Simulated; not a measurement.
# O2Cu2Cl2, r2SCAN0: a self-consistent calculation at fixed positions

Program: an electronic-structure code (development build), plane waves with its own PAW datasets. The cell is a known structure type with other elements put in, at an estimated volume. It was generated, and needn't be a real material.

## Input

Lengths are in Å, energies in eV and positions fractional. Keys for the starting density, mixing and convergence are left out.

```yaml
crystal:
  lattice:
    - [5.15951855, 0.0, 0.0]
    - [2.57975977, -4.47729733, 0.0]
    - [0.0, 0.0, -4.44843396]
  atoms:
    - { symbol: O, position: [0.8739, 0.2522, 0.75] }
    - { symbol: O, position: [0.1261, 0.7478, 0.25] }
    - { symbol: Cu, position: [0.0, 0.0, 0.0], spin: 1.0 }
    - { symbol: Cu, position: [0.0, 0.0, 0.5], spin: 1.0 }
    - { symbol: Cl, position: [0.3285, 0.343, 0.75] }
    - { symbol: Cl, position: [0.6715, 0.657, 0.25] }
kpoints:
  mp_grid: { grid: [4, 4, 4], shift: [0, 0, 0] }
magnetization:
  spin_polarized: true
scf:
  occupations: { method: fermi_dirac }
hamiltonian:
  pseudopotentials: { kind: paw }
  xc: r2scan0
basis:
  ecutwfc: 500
```

## Result

- Free energy: -16551.1863 eV per cell, -2758.5311 eV per atom (its zero depends on the PAW datasets)
- Energy extrapolated to zero smearing: -16551.1829 eV per cell
- Valence electrons: 64
- k-points at the start of the run: 21
- Spin: collinear
- Total spin moment of the cell: about 1.6 μB

Electrons near each atom are the smooth valence density's integral over a sphere (radii in Å: O 0.95, Cu 1.40, Cl 1.28). The spheres may overlap, only waves up to 11 Å⁻¹ are summed, and the values aren't ionic charges. The spin moments are the program's own, from other spheres that don't overlap.

| Atom | Electrons | Spin moment, μB |
|---|---|---|
| O 1 | 5.96 | 0.32 |
| O 2 | 6.00 | 0.45 |
| Cu 3 | 20.89 | 0.38 |
| Cu 4 | 20.89 | 0.38 |
| Cl 5 | 5.89 | -0.63 |
| Cl 6 | 5.98 | 0.59 |

Long-wave Fourier components of the smooth valence density, as its integral over the cell times exp(-iG·r), in electrons:

| h k l | d, Å | Re | Im |
|---|---|---|---|
| 0 1 0 | 4.477 | 27.2 | 0.12 |
| 1 1 0 | 4.471 | 35.5 | -0.03 |
| 1 0 0 | 4.471 | 35.5 | 0.03 |
| 0 0 1 | 4.448 | 0.00 | -0.14 |
| 0 1 1 | 3.156 | 15.1 | 0.05 |
| 0 1 -1 | 3.156 | -15.1 | -0.05 |
| 1 0 1 | 3.153 | -0.09 | 0.00 |
| 1 0 -1 | 3.153 | 0.09 | 0.00 |
| 1 1 1 | 3.153 | 0.09 | 0.00 |
| 1 1 -1 | 3.153 | -0.09 | 0.00 |
| 1 2 0 | 2.584 | 26.5 | 0.01 |
| 1 -1 0 | 2.584 | 26.5 | -0.01 |
| 2 1 0 | 2.580 | 40.8 | 0.00 |
| 0 2 0 | 2.239 | 16.5 | -0.05 |

This state isn't known to be the ground state.
